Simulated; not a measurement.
# Se4Tl2Fe2, PBE: a self-consistent calculation at fixed positions

Program: an electronic-structure code (development build), plane waves with its own PAW datasets. The cell matches entry 1524708 of the Crystallography Open Database, at 1.002 times its volume per atom.

## Input

Lengths are in Å, energies in eV and positions fractional. Keys for the starting density, mixing and convergence are left out.

```yaml
crystal:
  lattice:
    - [0.0, 5.493983, 0.0]
    - [5.990843, -2.746991, 0.0]
    - [3.358675, 0.0, -6.273108]
  atoms:
    - { symbol: Se, position: [0.5357, 0.0714, 0.7101] }
    - { symbol: Se, position: [0.4643, 0.9286, 0.2899] }
    - { symbol: Tl, position: [0.1752, 0.3504, 0.3686] }
    - { symbol: Tl, position: [0.8248, 0.6496, 0.6314] }
    - { symbol: Fe, position: [0.2493, 0.0, 0.0] }
    - { symbol: Fe, position: [0.7507, 0.0, 0.0] }
    - { symbol: Se, position: [0.1783, 0.3566, 0.9093] }
    - { symbol: Se, position: [0.8217, 0.6434, 0.0907] }
kpoints:
  mp_grid: { grid: [4, 4, 3], shift: [0.0, 0.0, 0.0] }
magnetization:
  spin_polarized: false
scf:
  occupations: { method: fermi_dirac }
  lower_state_search: "off"
hamiltonian:
  pseudopotentials: { kind: paw }
  xc: pbe
basis:
  ecutwfc: 420
```

## Result

- Free energy: -53727.4754 eV per cell, -6715.9344 eV per atom (its zero depends on the PAW datasets)
- Energy extrapolated to zero smearing: -53727.3598 eV per cell
- Valence electrons: 122
- k-points at the start of the run: 17
- Spin: not polarised

Electrons near each atom are the smooth valence density's integral over a sphere (radii in Å: Se 1.40, Tl 1.40, Fe 1.40). The spheres may overlap, only waves up to 11 Å⁻¹ are summed, and the values aren't ionic charges.

| Atom | Electrons |
|---|---|
| Se 1 | 15.01 |
| Se 2 | 15.01 |
| Tl 3 | 11.14 |
| Tl 4 | 11.14 |
| Fe 5 | 15.82 |
| Fe 6 | 15.82 |
| Se 7 | 15.00 |
| Se 8 | 15.00 |

Long-wave Fourier components of the smooth valence density, as its integral over the cell times exp(-iG·r), in electrons:

| h k l | d, Å | Re | Im |
|---|---|---|---|
| 0 0 1 | 6.273 | 31.6 | 0.00 |
| 0 1 1 | 5.524 | 27.3 | 0.00 |
| 0 1 0 | 5.282 | 24.0 | 0.00 |
| 1 0 0 | 4.874 | -5.59 | 0.00 |
| 1 -1 0 | 4.874 | -5.59 | 0.00 |
| 1 0 1 | 4.333 | 5.23 | 0.00 |
| 1 -1 -1 | 4.333 | 5.23 | 0.00 |
| 0 1 2 | 3.524 | 25.3 | 0.00 |
| 1 0 -1 | 3.498 | 13.7 | 0.00 |
| 1 -1 1 | 3.498 | 13.7 | 0.00 |
| 0 1 -1 | 3.338 | 2.56 | 0.00 |
| 1 1 1 | 3.220 | -18.9 | 0.00 |
| 1 -2 -1 | 3.220 | -18.9 | 0.00 |
| 0 0 2 | 3.137 | 11.9 | 0.00 |

This state isn't known to be the ground state.
